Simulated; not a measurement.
# Fe2Cl2O2, r2SCAN0: a self-consistent calculation at fixed positions

Program: an electronic-structure code (development build), plane waves with its own PAW datasets. The cell is strained, with displaced atoms. It was generated, and needn't be a real material.

## Input

Lengths are in Å, energies in eV and positions fractional. Keys for the starting density, mixing and convergence are left out.

```yaml
crystal:
  lattice:
    - [3.693616, 0.111264, -0.02828]
    - [0.226978, 7.986754, -0.234753]
    - [-0.024887, -0.101266, 3.494819]
  atoms:
    - { symbol: Fe, position: [0.988692, 0.112611, 0.511103], spin: 4.0 }
    - { symbol: Fe, position: [0.491289, 0.901967, 0.989245], spin: 4.0 }
    - { symbol: Cl, position: [0.013594, 0.313812, 0.020548], spin: 0.0 }
    - { symbol: Cl, position: [0.524191, 0.698935, 0.543011], spin: 0.0 }
    - { symbol: O, position: [0.000163, 0.923363, 0.987662], spin: 0.0 }
    - { symbol: O, position: [0.50338, 0.087952, 0.513035], spin: 0.0 }
kpoints:
  mp_grid: { grid: [5, 3, 5], shift: [0, 0, 0] }
magnetization:
  spin_polarized: true
scf:
  occupations: { method: fermi_dirac }
hamiltonian:
  pseudopotentials: { kind: paw }
  xc: r2scan0
basis:
  ecutwfc: 500
```

## Result

- Free energy: -12274.3128 eV per cell, -2045.7188 eV per atom (its zero depends on the PAW datasets)
- Energy extrapolated to zero smearing: -12274.3128 eV per cell
- Valence electrons: 58
- k-points at the start of the run: 38
- Spin: collinear
- Total spin moment of the cell: about 10.0 μB

Electrons near each atom are the smooth valence density's integral over a sphere (radii in Å: Fe 1.40, Cl 1.28, O 0.95). The spheres may overlap, only waves up to 11 Å⁻¹ are summed, and the values aren't ionic charges. The spin moments are the program's own, from other spheres that don't overlap.

| Atom | Electrons | Spin moment, μB |
|---|---|---|
| Fe 1 | 15.68 | 3.89 |
| Fe 2 | 15.79 | 3.87 |
| Cl 3 | 6.27 | 0.20 |
| Cl 4 | 6.30 | 0.20 |
| O 5 | 5.81 | 0.40 |
| O 6 | 5.82 | 0.39 |

Long-wave Fourier components of the smooth valence density, as its integral over the cell times exp(-iG·r), in electrons:

| h k l | d, Å | Re | Im |
|---|---|---|---|
| 0 1 0 | 7.966 | 29.0 | -1.25 |
| 0 2 0 | 3.983 | 4.21 | -0.36 |
| 1 0 0 | 3.689 | 0.02 | 0.58 |
| 0 0 1 | 3.490 | 0.14 | 3.06 |
| 1 1 0 | 3.424 | -0.75 | -17.1 |
| 1 -1 0 | 3.276 | -0.89 | 16.9 |
| 0 1 -1 | 3.267 | 1.89 | 9.84 |
| 0 1 1 | 3.131 | -0.84 | 13.3 |
| 1 2 0 | 2.788 | 0.78 | -9.41 |
| 0 2 -1 | 2.703 | 1.79 | 30.9 |
| 0 3 0 | 2.655 | -3.14 | 0.52 |
| 1 -2 0 | 2.632 | -2.79 | 9.02 |
| 0 2 1 | 2.553 | 3.23 | 30.0 |
| 1 0 -1 | 2.551 | -6.67 | -0.89 |

This state isn't known to be the ground state. A hybrid can settle in a wrong state on a partly filled d or f shell, so these values are doubtful.
